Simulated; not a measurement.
# Cu7S16Sn4Fe4, r2SCAN: a self-consistent calculation at fixed positions

Program: an electronic-structure code (development build), plane waves with its own PAW datasets. The cell is a crystal's, with a point defect. It was generated, and needn't be a real material. It carries a charge of -1 e.

## Input

Lengths are in Å, energies in eV and positions fractional. Keys for the starting density, mixing and convergence are left out.

```yaml
crystal:
  lattice:
    - [10.897662, 5.495365, 0.129539]
    - [0.012514, 10.965702, -0.036926]
    - [0.074001, -0.018463, 5.511727]
  atoms:
    - { symbol: Cu, position: [0.008332, 0.239533, 0.512978] }
    - { symbol: Cu, position: [0.002126, 0.751761, 0.485199] }
    - { symbol: Cu, position: [0.496572, 0.998784, 0.501756] }
    - { symbol: Cu, position: [0.24553, 0.37792, 0.496149] }
    - { symbol: Cu, position: [0.246277, 0.878333, 0.495242] }
    - { symbol: Cu, position: [0.748328, 0.128062, 0.481609] }
    - { symbol: Cu, position: [0.745228, 0.631576, 0.490909] }
    - { symbol: S, position: [0.120448, 0.055929, 0.261051] }
    - { symbol: S, position: [0.125967, 0.560772, 0.268885] }
    - { symbol: S, position: [0.631258, 0.302794, 0.244438] }
    - { symbol: S, position: [0.631091, 0.810634, 0.268729] }
    - { symbol: S, position: [0.126396, 0.308058, 0.750801] }
    - { symbol: S, position: [0.131061, 0.810479, 0.734437] }
    - { symbol: S, position: [0.634141, 0.05466, 0.745037] }
    - { symbol: S, position: [0.622759, 0.561103, 0.72623] }
    - { symbol: S, position: [0.373454, 0.194257, 0.246491] }
    - { symbol: S, position: [0.375168, 0.684018, 0.265229] }
    - { symbol: S, position: [0.870877, 0.43734, 0.264628] }
    - { symbol: S, position: [0.867706, 0.932608, 0.256738] }
    - { symbol: S, position: [0.378802, 0.436443, 0.739467] }
    - { symbol: S, position: [0.363994, 0.946303, 0.741427] }
    - { symbol: S, position: [0.877319, 0.179709, 0.752313] }
    - { symbol: S, position: [0.875055, 0.69388, 0.74052] }
    - { symbol: Sn, position: [0.004944, 0.005319, 0.014882] }
    - { symbol: Sn, position: [0.007528, 0.502987, 0.994162] }
    - { symbol: Sn, position: [0.503707, 0.239712, 0.986816] }
    - { symbol: Sn, position: [0.487467, 0.756035, 0.004785] }
    - { symbol: Fe, position: [0.253847, 0.122992, 0.006854] }
    - { symbol: Fe, position: [0.244572, 0.626875, 0.013178] }
    - { symbol: Fe, position: [0.741259, 0.37232, 0.009976] }
    - { symbol: Fe, position: [0.756991, 0.867759, 0.014292] }
kpoints:
  mp_grid: { grid: [2, 2, 3], shift: [0.0, 0.5, 0.5] }
magnetization:
  spin_polarized: false
scf:
  occupations: { method: gaussian, width: 0.056 }
  lower_state_search: "off"
hamiltonian:
  pseudopotentials: { kind: paw }
  xc: r2scan
total_charge: -1
basis:
  ecutwfc: 500
```

## Result

- Free energy: -103005.1976 eV per cell, -3322.7483 eV per atom (its zero depends on the PAW datasets)
- Energy extrapolated to zero smearing: -103005.1801 eV per cell
- Valence electrons: 350
- k-points at the start of the run: 6
- Spin: not polarised

Electrons near each atom are the smooth valence density's integral over a sphere (radii in Å: Cu 1.40, S 1.32, Sn 1.40, Fe 1.40). The spheres may overlap, only waves up to 11 Å⁻¹ are summed, and the values aren't ionic charges.

| Atom | Electrons |
|---|---|
| Cu 1 | 18.60 |
| Cu 2 | 18.67 |
| Cu 3 | 18.54 |
| Cu 4 | 18.65 |
| Cu 5 | 18.77 |
| Cu 6 | 18.67 |
| Cu 7 | 18.71 |
| S 8 | 5.60 |
| S 9 | 5.52 |
| S 10 | 5.45 |
| S 11 | 5.44 |
| S 12 | 5.48 |
| S 13 | 5.41 |
| S 14 | 5.46 |
| S 15 | 5.28 |
| S 16 | 5.50 |
| S 17 | 5.38 |
| S 18 | 5.34 |
| S 19 | 5.48 |
| S 20 | 5.29 |
| S 21 | 5.47 |
| S 22 | 5.44 |
| S 23 | 5.42 |
| Sn 24 | 12.48 |
| Sn 25 | 12.36 |
| Sn 26 | 12.45 |
| Sn 27 | 12.30 |
| Fe 28 | 15.49 |
| Fe 29 | 15.38 |
| Fe 30 | 15.43 |
| Fe 31 | 15.61 |

Long-wave Fourier components of the smooth valence density, as the integral over the cell of the density times exp(-iG·r), in electrons:

| h k l | d, Å | Re | Im |
|---|---|---|---|
| 1 0 0 | 10.888 | 19.0 | -2.98 |
| 1 1 0 | 9.803 | -16.7 | 1.49 |
| 0 1 0 | 9.784 | 22.0 | 0.95 |
| 2 1 0 | 6.060 | 14.4 | 3.11 |
| 1 -1 0 | 6.046 | -15.8 | -1.38 |
| 0 0 1 | 5.510 | -23.1 | -7.84 |
| 1 2 0 | 5.483 | 5.69 | -6.10 |
| 2 0 0 | 5.444 | -31.0 | -5.74 |
| 1 0 1 | 4.971 | -13.8 | -1.32 |
| 2 2 0 | 4.902 | -14.3 | -4.48 |
| 0 2 0 | 4.892 | -19.1 | -3.34 |
| 1 0 -1 | 4.864 | -20.1 | 1.69 |
| 0 1 -1 | 4.839 | -20.7 | -0.98 |
| 1 1 1 | 4.816 | 20.0 | -0.06 |

This state isn't known to be the ground state. Spin polarisation was switched off, and a magnetic state may lie much lower.
